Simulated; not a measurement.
# PtF6Zn, a composed functional: a self-consistent calculation at fixed positions

Program: an electronic-structure code (development build), plane waves with its own PAW datasets. The cell is strained, with displaced atoms. It was generated, and needn't be a real material. It carries a charge of -2 e.

## Input

Lengths are in Å, energies in eV and positions fractional. Keys for the starting density, mixing and convergence are left out.

```yaml
crystal:
  lattice:
    - [2.571265, 4.415753, -0.062921]
    - [-2.46325, 4.353391, 0.138591]
    - [-0.22241, -2.882635, 4.854596]
  atoms:
    - { symbol: Pt, position: [0.991354, 0.005743, 0.997199] }
    - { symbol: F, position: [0.235155, 0.642843, 0.75128] }
    - { symbol: F, position: [0.892686, 0.239307, 0.759148] }
    - { symbol: F, position: [0.650847, 0.863415, 0.746053] }
    - { symbol: F, position: [0.7581, 0.357774, 0.253626] }
    - { symbol: F, position: [0.11374, 0.785637, 0.253798] }
    - { symbol: F, position: [0.363486, 0.126336, 0.237831] }
    - { symbol: Zn, position: [0.501059, 0.504881, 0.495028] }
kpoints:
  mp_grid: { grid: [3, 3, 2], shift: [0, 0, 0] }
magnetization:
  spin_polarized: false
scf:
  occupations: { method: fermi_dirac, width: 0.0225 }
hamiltonian:
  pseudopotentials: { kind: paw }
  xc:
    exchange: pbe
    correlation: pbe
    exx: { coeff: 0.236, omega: 0.256 }
total_charge: -2
basis:
  ecutwfc: 420
```

## Result

The hybrid ran on the mesh above. Its free energy and density were then corrected to a 4×4×4 mesh, by adding the change that a PBE run showed between the two meshes.

- Free energy: -20676.0443 eV per cell, -2584.5055 eV per atom (its zero depends on the PAW datasets)
- Valence electrons: 74
- k-points at the start of the run: 10
- Spin: not polarised

Electrons near each atom are the smooth valence density's integral over a sphere (radii in Å: Pt 1.40, F 0.96, Zn 1.40). The spheres may overlap, only waves up to 11 Å⁻¹ are summed, and the values aren't ionic charges.

| Atom | Electrons |
|---|---|
| Pt 1 | 18.18 |
| F 2 | 6.82 |
| F 3 | 6.89 |
| F 4 | 6.86 |
| F 5 | 6.84 |
| F 6 | 6.90 |
| F 7 | 6.83 |
| Zn 8 | 11.67 |

Long-wave Fourier components of the smooth valence density, as the integral over the cell of the density times exp(-iG·r), in electrons:

| h k l | d, Å | Re | Im |
|---|---|---|---|
| 0 0 1 | 4.868 | 4.87 | -0.04 |
| 0 1 0 | 4.222 | 6.31 | -0.06 |
| 1 1 -1 | 4.177 | 4.98 | 1.38 |
| 1 0 0 | 4.151 | 6.57 | 0.96 |
| 1 0 -1 | 3.876 | 27.3 | -1.07 |
| 1 1 0 | 3.789 | 28.0 | -0.67 |
| 0 1 -1 | 3.594 | 28.2 | -0.82 |
| 0 1 1 | 2.897 | 13.2 | -1.97 |
| 1 1 -2 | 2.780 | 12.7 | -2.44 |
| 1 0 1 | 2.732 | 13.6 | 1.34 |
| 2 1 -1 | 2.554 | 1.69 | 0.44 |
| 1 -1 0 | 2.511 | 4.80 | 0.38 |
| 1 0 -2 | 2.504 | -0.05 | -0.71 |
| 1 2 -1 | 2.498 | 3.09 | 0.31 |

This state isn't known to be the ground state.
